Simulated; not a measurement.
# Tm2As2, r2SCAN: a self-consistent calculation at fixed positions

Program: an electronic-structure code (development build), plane waves with its own PAW datasets. The cell is a known structure type with other elements put in, at an estimated volume. It was generated, and needn't be a real material.

## Input

Lengths are in Å, energies in eV and positions fractional. Keys for the starting density, mixing and convergence are left out.

```yaml
crystal:
  lattice:
    - [5.74668757, 2.87334379, 2.87334379]
    - [2.87334379, 5.74668757, 2.87334379]
    - [2.87334379, 2.87334379, 5.74668757]
  atoms:
    - { symbol: Tm, position: [0.0, 0.0, 0.0], spin: 2.0 }
    - { symbol: Tm, position: [0.5, 0.5, 0.5], spin: -2.0 }
    - { symbol: As, position: [0.25, 0.25, 0.25] }
    - { symbol: As, position: [0.75, 0.75, 0.75] }
kpoints:
  mp_grid: { grid: [5, 5, 5], shift: [0.0, 0.0, 0.0] }
magnetization:
  spin_polarized: true
scf:
  occupations: { method: fermi_dirac, width: 0.0217 }
hamiltonian:
  pseudopotentials: { kind: paw }
  xc: r2scan
basis:
  ecutwfc: 500
```

## Result

- Free energy: -35581.3477 eV per cell, -8895.3369 eV per atom (its zero depends on the PAW datasets)
- Energy extrapolated to zero smearing: -35581.3436 eV per cell
- Valence electrons: 76
- k-points at the start of the run: 63 (the crystal's symmetry wasn't imposed)
- Spin: collinear
- Total spin moment of the cell: about 0.0 μB

Electrons near each atom are the smooth valence density's integral over a sphere (radii in Å: Tm 1.40, As 1.40). The spheres may overlap, only waves up to 11 Å⁻¹ are summed, and the values aren't ionic charges. The spin moments are the program's own, from other spheres that don't overlap.

| Atom | Electrons | Spin moment, μB |
|---|---|---|
| Tm 1 | 20.70 | 1.79 |
| Tm 2 | 20.70 | -1.79 |
| As 3 | 14.26 | 0.00 |
| As 4 | 14.26 | 0.00 |

Long-wave Fourier components of the smooth valence density, as its integral over the cell times exp(-iG·r), in electrons:

| h k l | d, Å | Re | Im |
|---|---|---|---|
| 2 2 2 | 3.318 | 11.3 | 0.00 |
| 0 1 1 | 3.318 | 11.3 | 0.00 |
| 1 0 1 | 3.318 | 11.3 | 0.00 |
| 1 1 0 | 3.318 | 11.3 | 0.00 |
| 1 2 1 | 2.873 | 50.1 | 0.00 |
| 1 1 2 | 2.873 | 50.1 | 0.00 |
| 2 1 1 | 2.873 | 50.1 | 0.00 |
| 3 2 3 | 2.032 | 37.8 | 0.00 |
| 2 3 3 | 2.032 | 37.8 | 0.00 |
| 3 3 2 | 2.032 | 37.8 | 0.00 |
| 0 1 -1 | 2.032 | 37.8 | 0.00 |
| 1 0 -1 | 2.032 | 37.8 | 0.00 |
| 1 -1 0 | 2.032 | 37.8 | 0.00 |
| 3 3 4 | 1.733 | 7.68 | 0.00 |

This state isn't known to be the ground state. An open f shell has many self-consistent states, and a run often ends in a higher one.
